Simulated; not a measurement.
# Y2Ge2V7, a composed functional: a self-consistent calculation at fixed positions

Program: an electronic-structure code (development build), plane waves with its own PAW datasets. The cell is disordered. It was generated, and needn't be a real material.

## Input

Lengths are in Å, energies in eV and positions fractional. Keys for the starting density, mixing and convergence are left out.

```yaml
crystal:
  lattice:
    - [6.729505, 0.59626, 0.409257]
    - [-0.343048, 5.301547, -0.377177]
    - [-0.15777, -0.097344, 5.309406]
  atoms:
    - { symbol: "Y", position: [0.520899, 0.971686, 0.786411] }
    - { symbol: "Y", position: [0.380752, 0.217864, 0.322547] }
    - { symbol: Ge, position: [0.289623, 0.688096, 0.5015] }
    - { symbol: Ge, position: [0.404625, 0.643104, 0.094841] }
    - { symbol: V, position: [0.917047, 0.967255, 0.620991] }
    - { symbol: V, position: [0.975808, 0.483437, 0.583259] }
    - { symbol: V, position: [0.707633, 0.42094, 0.945074] }
    - { symbol: V, position: [0.645809, 0.609874, 0.406706] }
    - { symbol: V, position: [0.76897, 0.028671, 0.192636] }
    - { symbol: V, position: [0.165166, 0.229822, 0.886089] }
    - { symbol: V, position: [0.07895, 0.768222, 0.990678] }
kpoints:
  mp_grid: { grid: [3, 4, 4], shift: [0.0, 0.0, 0.5] }
magnetization:
  spin_polarized: false
scf:
  occupations: { method: fermi_dirac }
  lower_state_search: "off"
hamiltonian:
  pseudopotentials: { kind: paw }
  xc:
    exchange: { pbe: { weight: 1.0, kappa: 1.297, mu: 0.2117 } }
    correlation: pbe
basis:
  ecutwfc: 420
```

## Result

- Free energy: -36673.5672 eV per cell, -3333.9607 eV per atom (its zero depends on the PAW datasets)
- Energy extrapolated to zero smearing: -36673.3111 eV per cell
- Valence electrons: 141
- k-points at the start of the run: 24
- Spin: not polarised

Electrons near each atom are the smooth valence density's integral over a sphere (radii in Å: Y 1.40, Ge 1.40, V 1.40). The spheres may overlap, only waves up to 11 Å⁻¹ are summed, and the values aren't ionic charges.

| Atom | Electrons |
|---|---|
| Y 1 | 9.42 |
| Y 2 | 9.28 |
| Ge 3 | 13.46 |
| Ge 4 | 13.68 |
| V 5 | 12.19 |
| V 6 | 12.27 |
| V 7 | 12.15 |
| V 8 | 12.44 |
| V 9 | 12.14 |
| V 10 | 12.13 |
| V 11 | 12.18 |

Long-wave Fourier components of the smooth valence density, as its integral over the cell times exp(-iG·r), in electrons:

| h k l | d, Å | Re | Im |
|---|---|---|---|
| 1 0 0 | 6.764 | -0.47 | -0.46 |
| 0 1 0 | 5.304 | -7.17 | 15.1 |
| 0 0 1 | 5.290 | 3.05 | 2.28 |
| 1 0 1 | 4.231 | 0.07 | 17.3 |
| 1 1 0 | 4.219 | 14.2 | 0.57 |
| 1 -1 0 | 4.130 | 0.60 | 9.32 |
| 1 0 -1 | 4.105 | -6.95 | -21.5 |
| 0 1 -1 | 3.922 | -1.13 | -12.4 |
| 0 1 1 | 3.591 | 10.1 | -4.23 |
| 1 -1 1 | 3.403 | 7.18 | -13.2 |
| 1 1 -1 | 3.383 | 1.21 | 11.0 |
| 2 0 0 | 3.382 | -4.15 | 2.84 |
| 1 1 1 | 3.220 | 15.0 | -11.3 |
| 1 -1 -1 | 3.126 | -4.63 | 1.23 |

This state isn't known to be the ground state.
